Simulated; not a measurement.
# O6Ti2B2, a composed functional: a self-consistent calculation at fixed positions

Program: an electronic-structure code (development build), plane waves with its own PAW datasets. The cell matches entry 8103469 of the Crystallography Open Database, at 0.974 times its volume per atom.

## Input

Lengths are in Å, energies in eV and positions fractional. Keys for the starting density, mixing and convergence are left out.

```yaml
crystal:
  lattice:
    - [2.3155514, 1.33688736, 4.93919211]
    - [-2.3155514, 1.33688736, 4.93919211]
    - [0.0, -2.67376482, 4.93919211]
  atoms:
    - { symbol: O, position: [0.95163, 0.25, 0.54837] }
    - { symbol: O, position: [0.54837, 0.95163, 0.25] }
    - { symbol: O, position: [0.25, 0.54837, 0.95163] }
    - { symbol: O, position: [0.04837, 0.75, 0.45163] }
    - { symbol: O, position: [0.45163, 0.04837, 0.75] }
    - { symbol: O, position: [0.75, 0.45163, 0.04837] }
    - { symbol: Ti, position: [0.0, 0.0, 0.0] }
    - { symbol: Ti, position: [0.5, 0.5, 0.5] }
    - { symbol: B, position: [0.25, 0.25, 0.25] }
    - { symbol: B, position: [0.75, 0.75, 0.75] }
kpoints:
  mp_grid: { grid: [5, 5, 5], shift: [0.0, 0.0, 0.0] }
magnetization:
  spin_polarized: false
scf:
  occupations: { method: fermi_dirac }
  lower_state_search: "off"
hamiltonian:
  pseudopotentials: { kind: paw }
  xc: { exchange: { rpw86: 0.85, rpbe: 0.15 }, correlation: pbesol }
basis:
  ecutwfc: 420
```

## Result

- Free energy: -8816.2872 eV per cell, -881.6287 eV per atom (its zero depends on the PAW datasets)
- Energy extrapolated to zero smearing: -8816.1252 eV per cell
- Valence electrons: 66
- k-points at the start of the run: 19
- Spin: not polarised

Electrons near each atom are the smooth valence density's integral over a sphere (radii in Å: O 0.95, Ti 1.40, B 1.15). The spheres may overlap, only waves up to 11 Å⁻¹ are summed, and the values aren't ionic charges.

| Atom | Electrons |
|---|---|
| O 1 | 5.94 |
| O 2 | 5.94 |
| O 3 | 5.94 |
| O 4 | 5.94 |
| O 5 | 5.94 |
| O 6 | 5.94 |
| Ti 7 | 11.41 |
| Ti 8 | 11.41 |
| B 9 | 5.25 |
| B 10 | 5.25 |

Long-wave Fourier components of the smooth valence density, as its integral over the cell times exp(-iG·r), in electrons:

| h k l | d, Å | Re | Im |
|---|---|---|---|
| 0 1 1 | 3.527 | 9.30 | 0.00 |
| 1 0 1 | 3.527 | 9.30 | 0.00 |
| 1 1 0 | 3.527 | 9.30 | 0.00 |
| 1 1 2 | 2.721 | 18.8 | 0.00 |
| 1 2 1 | 2.721 | 18.8 | 0.00 |
| 2 1 1 | 2.721 | 18.8 | 0.00 |
| 2 2 2 | 2.470 | -12.9 | 0.00 |
| 0 1 -1 | 2.316 | 2.45 | 0.00 |
| 1 0 -1 | 2.316 | 2.45 | 0.00 |
| 1 -1 0 | 2.316 | 2.45 | 0.00 |
| 0 1 2 | 2.097 | -16.3 | 0.00 |
| 1 0 2 | 2.097 | 16.3 | 0.00 |
| 0 2 1 | 2.097 | 16.3 | 0.00 |
| 1 2 0 | 2.097 | -16.3 | 0.00 |

This state isn't known to be the ground state.
